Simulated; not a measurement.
# In2N2, r2SCAN: a self-consistent calculation at fixed positions

Program: an electronic-structure code (development build), plane waves with its own PAW datasets. The cell is a slab in vacuum. It was generated, and needn't be a real material.

## Input

Lengths are in Å, energies in eV and positions fractional. Keys for the starting density, mixing and convergence are left out.

```yaml
crystal:
  lattice:
    - [3.653323, 0.0, 0.0]
    - [-1.9227, 2.899698, 0.0]
    - [0.0, 0.0, 20.33000349]
  atoms:
    - { symbol: In, position: [0.341001, 0.636995, 0.58189874] }
    - { symbol: In, position: [0.685763, 0.326843, 0.44918831] }
    - { symbol: "N", position: [0.306419, 0.616629, 0.41810126] }
    - { symbol: "N", position: [0.677735, 0.326015, 0.55336335] }
kpoints:
  mp_grid: { grid: [6, 6, 1], shift: [0.0, 0.0, 0.0] }
magnetization:
  spin_polarized: false
scf:
  occupations: { method: gaussian, width: 0.0304 }
  lower_state_search: "off"
hamiltonian:
  pseudopotentials: { kind: paw }
  xc: r2scan
efield:
  axis: 3
  dipole_correction: true
basis:
  ecutwfc: 500
```

## Result

- Free energy: -11990.8433 eV per cell, -2997.7108 eV per atom (its zero depends on the PAW datasets)
- Energy extrapolated to zero smearing: -11990.8424 eV per cell
- Valence electrons: 36
- k-points at the start of the run: 20
- Spin: not polarised

Electrons near each atom are the smooth valence density's integral over a sphere (radii in Å: In 1.40, N 1.02). The spheres may overlap, only waves up to 11 Å⁻¹ are summed, and the values aren't ionic charges.

| Atom | Electrons |
|---|---|
| In 1 | 11.67 |
| In 2 | 11.83 |
| N 3 | 4.76 |
| N 4 | 4.93 |

Long-wave Fourier components of the smooth valence density, as its integral over the cell times exp(-iG·r), in electrons:

| h k l | d, Å | Re | Im |
|---|---|---|---|
| 0 0 1 | 20.330 | -32.3 | 1.41 |
| 0 0 2 | 10.165 | 22.4 | -1.97 |
| 0 0 3 | 6.777 | -9.46 | 1.31 |
| 0 0 4 | 5.082 | -2.95 | 0.34 |
| 0 0 5 | 4.066 | 12.1 | -2.42 |
| 0 0 6 | 3.388 | -16.5 | 4.26 |
| 1 -1 0 | 3.137 | -10.7 | 1.87 |
| 1 -1 1 | 3.100 | 6.86 | -0.55 |
| 1 -1 -1 | 3.100 | 12.6 | -1.31 |
| 1 0 0 | 3.045 | -9.90 | 0.47 |
| 1 0 1 | 3.011 | 11.5 | -2.18 |
| 1 0 -1 | 3.011 | 6.29 | -0.19 |
| 1 -1 2 | 2.998 | -2.17 | -2.27 |
| 1 -1 -2 | 2.998 | -12.3 | -0.72 |

This state isn't known to be the ground state.
